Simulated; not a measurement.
# Au3In3La3, a composed functional: a self-consistent calculation at fixed positions

Program: an electronic-structure code (development build), plane waves with its own PAW datasets. The cell matches entry 1510189 of the Crystallography Open Database, at 1.005 times its volume per atom.

## Input

Lengths are in Å, energies in eV and positions fractional. Keys for the starting density, mixing and convergence are left out.

```yaml
crystal:
  lattice:
    - [7.739531, 0.0, 0.0]
    - [-3.869766, 6.702633, 0.0]
    - [0.0, 0.0, 4.321998]
  atoms:
    - { symbol: Au, position: [0.0, 0.0, 0.5] }
    - { symbol: In, position: [0.245, 0.0, 0.0] }
    - { symbol: In, position: [0.755, 0.755, 0.0] }
    - { symbol: In, position: [0.0, 0.245, 0.0] }
    - { symbol: Au, position: [0.3333, 0.6667, 0.0] }
    - { symbol: Au, position: [0.6667, 0.3333, 0.0] }
    - { symbol: La, position: [0.585, 0.0, 0.5] }
    - { symbol: La, position: [0.415, 0.415, 0.5] }
    - { symbol: La, position: [0.0, 0.585, 0.5] }
kpoints:
  mp_grid: { grid: [3, 3, 4], shift: [0.0, 0.0, 0.0] }
magnetization:
  spin_polarized: false
scf:
  occupations: { method: gaussian, width: 0.0279 }
  lower_state_search: "off"
hamiltonian:
  pseudopotentials: { kind: paw }
  xc: { exchange: { slater: 0.51, b88: 0.49 }, correlation: pbe }
basis:
  ecutwfc: 420
```

## Result

- Free energy: -73881.1194 eV per cell, -8209.0133 eV per atom (its zero depends on the PAW datasets)
- Energy extrapolated to zero smearing: -73881.1168 eV per cell
- Valence electrons: 129
- k-points at the start of the run: 12
- Spin: not polarised

Electrons near each atom are the smooth valence density's integral over a sphere (radii in Å: Au 1.40, In 1.40, La 1.40). The spheres may overlap, only waves up to 11 Å⁻¹ are summed, and the values aren't ionic charges.

| Atom | Electrons |
|---|---|
| Au 1 | 17.91 |
| In 2 | 11.52 |
| In 3 | 11.52 |
| In 4 | 11.52 |
| Au 5 | 17.89 |
| Au 6 | 17.89 |
| La 7 | 8.19 |
| La 8 | 8.19 |
| La 9 | 8.19 |

Long-wave Fourier components of the smooth valence density, as its integral over the cell times exp(-iG·r), in electrons:

| h k l | d, Å | Re | Im |
|---|---|---|---|
| 1 0 0 | 6.703 | 5.91 | 0.00 |
| 0 1 0 | 6.703 | 5.91 | 0.00 |
| 1 -1 0 | 6.703 | 5.89 | 0.00 |
| 0 0 1 | 4.322 | 24.9 | 0.00 |
| 1 1 0 | 3.870 | 26.5 | -6.90 |
| 2 -1 0 | 3.870 | 26.5 | 6.90 |
| 1 -2 0 | 3.870 | 26.5 | -6.90 |
| 1 0 1 | 3.632 | -14.0 | 0.00 |
| 1 0 -1 | 3.632 | -14.0 | 0.00 |
| 0 1 1 | 3.632 | -14.0 | 0.00 |
| 0 1 -1 | 3.632 | -14.0 | 0.00 |
| 1 -1 1 | 3.632 | -14.0 | 0.00 |
| 1 -1 -1 | 3.632 | -14.0 | 0.00 |
| 2 0 0 | 3.351 | 0.96 | 0.00 |

This state isn't known to be the ground state.
